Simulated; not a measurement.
# Cu2Ba2Te6Y2, LDA: a self-consistent calculation at fixed positions

Program: an electronic-structure code (development build), plane waves with its own PAW datasets. The cell is disordered. It was generated, and needn't be a real material.

## Input

Lengths are in Å, energies in eV and positions fractional. Keys for the starting density, mixing and convergence are left out.

```yaml
crystal:
  lattice:
    - [8.678188, -1.067262, 0.269027]
    - [0.610583, 6.621532, -1.356156]
    - [-0.026609, 0.959869, 6.376141]
  atoms:
    - { symbol: Cu, position: [0.507555, 0.526226, 0.643733] }
    - { symbol: Cu, position: [0.425655, 0.444985, 0.057139] }
    - { symbol: Ba, position: [0.569538, 0.99383, 0.929484] }
    - { symbol: Ba, position: [0.1433, 0.51164, 0.484224] }
    - { symbol: Te, position: [0.920009, 0.91345, 0.116305] }
    - { symbol: Te, position: [0.129659, 0.610636, 0.989603] }
    - { symbol: Te, position: [0.20353, 0.123788, 0.017246] }
    - { symbol: Te, position: [0.666495, 0.794189, 0.380449] }
    - { symbol: "Y", position: [0.31466, 0.020843, 0.475692] }
    - { symbol: "Y", position: [0.753928, 0.312601, 0.349449] }
    - { symbol: Te, position: [0.950009, 0.965614, 0.56414] }
    - { symbol: Te, position: [0.905187, 0.271631, 0.889825] }
kpoints:
  mp_grid: { grid: [2, 3, 3], shift: [0.5, 0.0, 0.0] }
magnetization:
  spin_polarized: false
scf:
  occupations: { method: fermi_dirac }
  lower_state_search: "off"
hamiltonian:
  pseudopotentials: { kind: paw }
  xc: lda
basis:
  ecutwfc: 420
```

## Result

- Free energy: -73124.9388 eV per cell, -6093.7449 eV per atom (its zero depends on the PAW datasets)
- Energy extrapolated to zero smearing: -73124.7844 eV per cell
- Valence electrons: 176
- k-points at the start of the run: 9
- Spin: not polarised

Electrons near each atom are the smooth valence density's integral over a sphere (radii in Å: Cu 1.40, Ba 1.40, Te 1.40, Y 1.40). The spheres may overlap, only waves up to 11 Å⁻¹ are summed, and the values aren't ionic charges.

| Atom | Electrons |
|---|---|
| Cu 1 | 18.13 |
| Cu 2 | 18.13 |
| Ba 3 | 7.38 |
| Ba 4 | 7.39 |
| Te 5 | 14.22 |
| Te 6 | 14.13 |
| Te 7 | 14.14 |
| Te 8 | 14.14 |
| Y 9 | 8.73 |
| Y 10 | 8.74 |
| Te 11 | 14.18 |
| Te 12 | 14.18 |

Long-wave Fourier components of the smooth valence density, as its integral over the cell times exp(-iG·r), in electrons:

| h k l | d, Å | Re | Im |
|---|---|---|---|
| 1 0 0 | 8.742 | 5.61 | -1.80 |
| 0 1 0 | 6.773 | -1.99 | -2.82 |
| 0 0 1 | 6.439 | 17.0 | -3.42 |
| 1 -1 0 | 5.449 | 39.2 | 16.7 |
| 1 1 0 | 5.264 | 26.3 | 11.3 |
| 1 0 1 | 5.200 | 17.9 | -23.0 |
| 1 0 -1 | 5.169 | 7.48 | -19.2 |
| 0 1 -1 | 4.794 | -14.5 | -8.48 |
| 0 1 1 | 4.549 | 0.96 | -29.3 |
| 2 0 0 | 4.371 | 20.4 | 6.75 |
| 1 -1 1 | 4.257 | -11.4 | -2.97 |
| 1 1 -1 | 4.152 | -10.5 | 1.84 |
| 1 -1 -1 | 4.068 | 0.27 | 6.65 |
| 1 1 1 | 4.003 | 10.6 | 29.4 |

This state isn't known to be the ground state.
